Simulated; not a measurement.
# GaHSnBa, a composed functional: a self-consistent calculation at fixed positions

Program: an electronic-structure code (development build), plane waves with its own PAW datasets. The cell is strained, with displaced atoms. It was generated, and needn't be a real material.

## Input

Lengths are in Å, energies in eV and positions fractional. Keys for the starting density, mixing and convergence are left out.

```yaml
crystal:
  lattice:
    - [4.73414, 0.012011, 0.000677]
    - [-2.356668, 4.053267, 0.009164]
    - [0.0008, 0.012967, 5.527537]
  atoms:
    - { symbol: Ga, position: [0.623982, 0.323131, 0.607089] }
    - { symbol: H, position: [0.693795, 0.383374, 0.926136] }
    - { symbol: Sn, position: [0.321772, 0.700941, 0.475604] }
    - { symbol: Ba, position: [0.993641, 0.993803, 0.01504] }
kpoints:
  mp_grid: { grid: [5, 5, 3], shift: [0.5, 0.0, 0.5] }
magnetization:
  spin_polarized: false
scf:
  occupations: { method: gaussian, width: 0.2006 }
  lower_state_search: "off"
hamiltonian:
  pseudopotentials: { kind: paw }
  xc: { exchange: r2scan, correlation: pbesol }
basis:
  ecutwfc: 500
```

## Result

- Free energy: -15836.2697 eV per cell, -3959.0674 eV per atom (its zero depends on the PAW datasets)
- Energy extrapolated to zero smearing: -15836.2697 eV per cell
- Valence electrons: 38
- k-points at the start of the run: 38
- Spin: not polarised

Electrons near each atom are the smooth valence density's integral over a sphere (radii in Å: Ga 1.40, H 0.66, Sn 1.40, Ba 1.40). The spheres may overlap, only waves up to 11 Å⁻¹ are summed, and the values aren't ionic charges.

| Atom | Electrons |
|---|---|
| Ga 1 | 11.98 |
| H 2 | 0.66 |
| Sn 3 | 12.27 |
| Ba 4 | 7.33 |

Long-wave Fourier components of the smooth valence density, as its integral over the cell times exp(-iG·r), in electrons:

| h k l | d, Å | Re | Im |
|---|---|---|---|
| 0 0 1 | 5.527 | -12.9 | 5.10 |
| 1 0 0 | 4.099 | -7.00 | -0.87 |
| 1 -1 0 | 4.080 | -5.84 | -3.67 |
| 0 1 0 | 4.059 | -3.22 | 0.05 |
| 1 0 1 | 3.296 | 7.08 | -0.68 |
| 1 0 -1 | 3.288 | 18.5 | 7.51 |
| 1 -1 -1 | 3.286 | 5.40 | 1.77 |
| 1 -1 1 | 3.280 | 19.2 | -0.90 |
| 0 1 1 | 3.279 | 16.2 | -4.76 |
| 0 1 -1 | 3.264 | 2.43 | 0.92 |
| 0 0 2 | 2.764 | 12.3 | -6.19 |
| 2 -1 0 | 2.367 | 15.5 | 5.89 |
| 1 1 0 | 2.355 | 16.1 | 1.50 |
| 1 -2 0 | 2.344 | 15.6 | 4.32 |

This state isn't known to be the ground state.
